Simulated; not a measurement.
# Si2V4O8, PBE +U: a self-consistent calculation at fixed positions

Program: an electronic-structure code (development build), plane waves with its own PAW datasets. The cell is a known structure type with other elements put in, at an estimated volume. It was generated, and needn't be a real material.

## Input

Lengths are in Å, energies in eV and positions fractional. Keys for the starting density, mixing and convergence are left out.

```yaml
crystal:
  lattice:
    - [0.0, 5.60040108, 0.0]
    - [4.86759324, -2.80020054, 0.0]
    - [0.0, 0.0, -4.38714285]
  atoms:
    - { symbol: Si, position: [0.3309, 0.6618, 0.1462] }
    - { symbol: Si, position: [0.6691, 0.3382, 0.8538] }
    - { symbol: V, position: [0.0, 0.0, 0.5], spin: 2.0 }
    - { symbol: V, position: [0.5, 0.0, 0.5], spin: -2.0 }
    - { symbol: V, position: [0.5, 0.5, 0.5], spin: 2.0 }
    - { symbol: V, position: [0.0, 0.5, 0.5], spin: -2.0 }
    - { symbol: O, position: [0.8292, 0.6584, 0.7781] }
    - { symbol: O, position: [0.1708, 0.3416, 0.2219] }
    - { symbol: O, position: [0.3337, 0.6674, 0.7837] }
    - { symbol: O, position: [0.6663, 0.3326, 0.2163] }
    - { symbol: O, position: [0.347, 0.1728, 0.7804] }
    - { symbol: O, position: [0.1742, 0.8272, 0.2196] }
    - { symbol: O, position: [0.653, 0.8272, 0.2196] }
    - { symbol: O, position: [0.8258, 0.1728, 0.7804] }
kpoints:
  mp_grid: { grid: [4, 4, 4], shift: [0.0, 0.5, 0.5] }
magnetization:
  spin_polarized: true
scf:
  occupations: { method: fermi_dirac }
hamiltonian:
  pseudopotentials: { kind: paw }
  xc: pbe
  hubbard:
    projectors: all-electron-ortho-atomic
    sites: [{ species: V, l: d, u_eff: 4.76 }]
basis:
  ecutwfc: 420
```

## Result

- Free energy: -17451.1037 eV per cell, -1246.5074 eV per atom (its zero depends on the PAW datasets)
- Energy extrapolated to zero smearing: -17451.1037 eV per cell
- Valence electrons: 108
- k-points at the start of the run: 32
- Spin: collinear
- Total spin moment of the cell: about 0.0 μB

Electrons near each atom are the smooth valence density's integral over a sphere (radii in Å: Si 1.40, V 1.40, O 0.95). The spheres may overlap, only waves up to 11 Å⁻¹ are summed, and the values aren't ionic charges. The spin moments are the program's own, from other spheres that don't overlap.

| Atom | Electrons | Spin moment, μB |
|---|---|---|
| Si 1 | 8.63 | 0.00 |
| Si 2 | 8.63 | 0.00 |
| V 3 | 12.62 | 2.14 |
| V 4 | 13.52 | -2.01 |
| V 5 | 13.51 | 2.01 |
| V 6 | 13.52 | -2.00 |
| O 7 | 5.98 | 0.01 |
| O 8 | 5.98 | 0.01 |
| O 9 | 6.01 | -0.01 |
| O 10 | 6.01 | -0.01 |
| O 11 | 5.97 | 0.01 |
| O 12 | 5.97 | -0.05 |
| O 13 | 5.97 | 0.01 |
| O 14 | 5.97 | -0.05 |

Long-wave Fourier components of the smooth valence density, as its integral over the cell times exp(-iG·r), in electrons:

| h k l | d, Å | Re | Im |
|---|---|---|---|
| 0 1 0 | 4.868 | -3.66 | 0.00 |
| 1 0 0 | 4.854 | -3.82 | 0.00 |
| 1 -1 0 | 4.854 | -3.82 | 0.00 |
| 0 0 1 | 4.387 | -30.5 | 0.00 |
| 0 1 1 | 3.259 | 1.44 | 0.00 |
| 0 1 -1 | 3.259 | -3.14 | 0.00 |
| 1 0 1 | 3.255 | -3.55 | 0.00 |
| 1 0 -1 | 3.255 | 1.56 | 0.00 |
| 1 -1 1 | 3.255 | 1.57 | 0.00 |
| 1 -1 -1 | 3.255 | -3.53 | 0.00 |
| 1 1 0 | 2.808 | 1.74 | 0.00 |
| 1 -2 0 | 2.808 | 1.76 | 0.00 |
| 2 -1 0 | 2.800 | 1.81 | 0.00 |
| 0 2 0 | 2.434 | 12.3 | 0.00 |

This state isn't known to be the ground state.
